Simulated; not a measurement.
# NbCu2La, PBE: a self-consistent calculation at fixed positions

Program: an electronic-structure code (development build), plane waves with its own PAW datasets. The cell is a known structure type with other elements put in, then strained and with its atoms displaced. It was generated, and needn't be a real material.

## Input

Lengths are in Å, energies in eV and positions fractional. Keys for the starting density, mixing and convergence are left out.

```yaml
crystal:
  lattice:
    - [-0.082163, 3.351021, 3.315204]
    - [3.244439, -0.003225, 3.236266]
    - [3.221902, 3.249546, 0.019312]
  atoms:
    - { symbol: Nb, position: [0.990469, 0.976121, 0.017206] }
    - { symbol: Cu, position: [0.219887, 0.274006, 0.253967] }
    - { symbol: Cu, position: [0.746776, 0.751578, 0.74106] }
    - { symbol: La, position: [0.506624, 0.522454, 0.476959] }
kpoints:
  mp_grid: { grid: [5, 5, 5], shift: [0.5, 0.5, 0.5] }
magnetization:
  spin_polarized: false
scf:
  occupations: { method: fermi_dirac }
  lower_state_search: "off"
hamiltonian:
  pseudopotentials: { kind: paw }
  xc: pbe
basis:
  ecutwfc: 420
```

## Result

- Free energy: -24051.0714 eV per cell, -6012.7679 eV per atom (its zero depends on the PAW datasets)
- Energy extrapolated to zero smearing: -24050.9903 eV per cell
- Valence electrons: 62
- k-points at the start of the run: 63
- Spin: not polarised

Electrons near each atom are the smooth valence density's integral over a sphere (radii in Å: Nb 1.40, Cu 1.40, La 1.40). The spheres may overlap, only waves up to 11 Å⁻¹ are summed, and the values aren't ionic charges.

| Atom | Electrons |
|---|---|
| Nb 1 | 11.27 |
| Cu 2 | 18.68 |
| Cu 3 | 18.68 |
| La 4 | 8.52 |

Long-wave Fourier components of the smooth valence density, as its integral over the cell times exp(-iG·r), in electrons:

| h k l | d, Å | Re | Im |
|---|---|---|---|
| 1 0 0 | 3.889 | 5.43 | 1.04 |
| 0 1 0 | 3.766 | 0.47 | 2.24 |
| 1 1 1 | 3.762 | 3.55 | 1.10 |
| 0 0 1 | 3.733 | 1.47 | -1.73 |
| 1 0 1 | 3.300 | -18.0 | -3.54 |
| 0 1 1 | 3.273 | -18.0 | 2.29 |
| 1 1 0 | 3.265 | -18.4 | -0.01 |
| 1 -1 0 | 2.361 | 32.0 | 4.44 |
| 2 1 1 | 2.356 | 32.3 | 4.28 |
| 1 0 -1 | 2.332 | 32.0 | 2.62 |
| 1 2 1 | 2.291 | 31.6 | -0.23 |
| 1 1 2 | 2.288 | 31.7 | 1.59 |
| 0 1 -1 | 2.287 | 31.5 | -1.82 |
| 2 0 1 | 2.024 | -0.51 | -0.70 |

This state isn't known to be the ground state.
